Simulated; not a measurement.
# Ag2P2Ba2, r2SCAN: a self-consistent calculation at fixed positions

Program: an electronic-structure code (development build), plane waves with its own PAW datasets. The cell is a known structure type with other elements put in, then strained and with its atoms displaced. It was generated, and needn't be a real material.

## Input

Lengths are in Å, energies in eV and positions fractional. Keys for the starting density, mixing and convergence are left out.

```yaml
crystal:
  lattice:
    - [2.355996, 3.956768, 0.036837]
    - [-2.360044, 3.959105, 0.040089]
    - [-0.00617, 0.084263, 8.601196]
  atoms:
    - { symbol: Ag, position: [0.978025, 0.019119, 0.001228] }
    - { symbol: Ag, position: [0.004366, 0.009641, 0.50528] }
    - { symbol: P, position: [0.323297, 0.331057, 0.759894] }
    - { symbol: P, position: [0.682363, 0.652783, 0.248812] }
    - { symbol: Ba, position: [0.3227, 0.347365, 0.241531] }
    - { symbol: Ba, position: [0.66544, 0.672611, 0.749674] }
kpoints:
  mp_grid: { grid: [5, 5, 2], shift: [0.5, 0.5, 0.5] }
magnetization:
  spin_polarized: false
scf:
  occupations: { method: fermi_dirac, width: 0.0669 }
  lower_state_search: "off"
hamiltonian:
  pseudopotentials: { kind: paw }
  xc: r2scan
basis:
  ecutwfc: 500
```

## Result

- Free energy: -28653.4955 eV per cell, -4775.5826 eV per atom (its zero depends on the PAW datasets)
- Energy extrapolated to zero smearing: -28653.4848 eV per cell
- Valence electrons: 68
- k-points at the start of the run: 25
- Spin: not polarised

Electrons near each atom are the smooth valence density's integral over a sphere (radii in Å: Ag 1.40, P 1.39, Ba 1.40). The spheres may overlap, only waves up to 11 Å⁻¹ are summed, and the values aren't ionic charges.

| Atom | Electrons |
|---|---|
| Ag 1 | 17.91 |
| Ag 2 | 17.89 |
| P 3 | 4.49 |
| P 4 | 4.51 |
| Ba 5 | 7.61 |
| Ba 6 | 7.60 |

Long-wave Fourier components of the smooth valence density, as the integral over the cell of the density times exp(-iG·r), in electrons:

| h k l | d, Å | Re | Im |
|---|---|---|---|
| 0 0 1 | 8.600 | 0.77 | 0.46 |
| 0 0 2 | 4.300 | 12.9 | -1.53 |
| 0 1 0 | 4.053 | 21.3 | -2.53 |
| 1 0 0 | 4.050 | 22.3 | 1.52 |
| 1 1 0 | 3.957 | 21.4 | -1.01 |
| 0 1 1 | 3.682 | -3.85 | -0.11 |
| 1 0 1 | 3.676 | -3.79 | 1.98 |
| 1 0 -1 | 3.651 | 3.14 | 2.02 |
| 0 1 -1 | 3.651 | 3.22 | -2.27 |
| 1 1 1 | 3.622 | 3.50 | 1.86 |
| 1 1 -1 | 3.569 | -3.75 | 1.81 |
| 0 1 2 | 2.966 | 30.2 | -3.30 |
| 1 0 2 | 2.961 | 29.5 | 0.52 |
| 1 1 2 | 2.941 | 30.0 | -1.80 |

This state isn't known to be the ground state.
